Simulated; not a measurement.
# Mg2Sb2Eu, PBE: a self-consistent calculation at fixed positions

Program: an electronic-structure code (development build), plane waves with its own PAW datasets. The cell is strained, with displaced atoms. It was generated, and needn't be a real material.

## Input

Lengths are in Å, energies in eV and positions fractional. Keys for the starting density, mixing and convergence are left out.

```yaml
crystal:
  lattice:
    - [4.832383, 0.020369, 0.003744]
    - [-2.398552, 4.155093, 0.029629]
    - [0.00616, 0.059842, 7.909222]
  atoms:
    - { symbol: Mg, position: [0.331179, 0.671112, 0.628192] }
    - { symbol: Mg, position: [0.683274, 0.342087, 0.374004] }
    - { symbol: Sb, position: [0.664673, 0.338514, 0.739092] }
    - { symbol: Sb, position: [0.344509, 0.680465, 0.257177] }
    - { symbol: Eu, position: [0.01043, 0.011243, 0.013566] }
kpoints:
  mp_grid: { grid: [4, 4, 3], shift: [0.5, 0.5, 0.5] }
magnetization:
  spin_polarized: false
scf:
  occupations: { method: fermi_dirac }
  lower_state_search: "off"
hamiltonian:
  pseudopotentials: { kind: paw }
  xc: pbe
basis:
  ecutwfc: 420
```

## Result

- Free energy: -25579.6946 eV per cell, -5115.9389 eV per atom (its zero depends on the PAW datasets)
- Energy extrapolated to zero smearing: -25579.2146 eV per cell
- Valence electrons: 67
- k-points at the start of the run: 24
- Spin: not polarised

Electrons near each atom are the smooth valence density's integral over a sphere (radii in Å: Mg 1.40, Sb 1.40, Eu 1.40). The spheres may overlap, only waves up to 11 Å⁻¹ are summed, and the values aren't ionic charges.

| Atom | Electrons |
|---|---|
| Mg 1 | 8.83 |
| Mg 2 | 8.84 |
| Sb 3 | 13.19 |
| Sb 4 | 13.21 |
| Eu 5 | 14.66 |

Long-wave Fourier components of the smooth valence density, as its integral over the cell times exp(-iG·r), in electrons:

| h k l | d, Å | Re | Im |
|---|---|---|---|
| 0 0 1 | 7.909 | 0.69 | -1.22 |
| 1 0 0 | 4.195 | -7.06 | -0.12 |
| 0 1 0 | 4.165 | -6.72 | 0.12 |
| 1 -1 0 | 4.165 | -7.41 | -0.24 |
| 0 0 2 | 3.954 | -10.4 | -2.53 |
| 1 0 1 | 3.720 | 8.82 | -2.19 |
| 0 1 1 | 3.708 | 26.1 | -2.47 |
| 1 -1 -1 | 3.695 | 8.67 | 0.73 |
| 1 0 -1 | 3.692 | 24.4 | -0.32 |
| 1 -1 1 | 3.675 | 26.4 | -0.07 |
| 0 1 -1 | 3.662 | 8.50 | 0.91 |
| 1 0 2 | 2.890 | 7.71 | -1.53 |
| 0 1 2 | 2.889 | 27.6 | -3.15 |
| 1 -1 -2 | 2.877 | 7.72 | 1.59 |

This state isn't known to be the ground state.
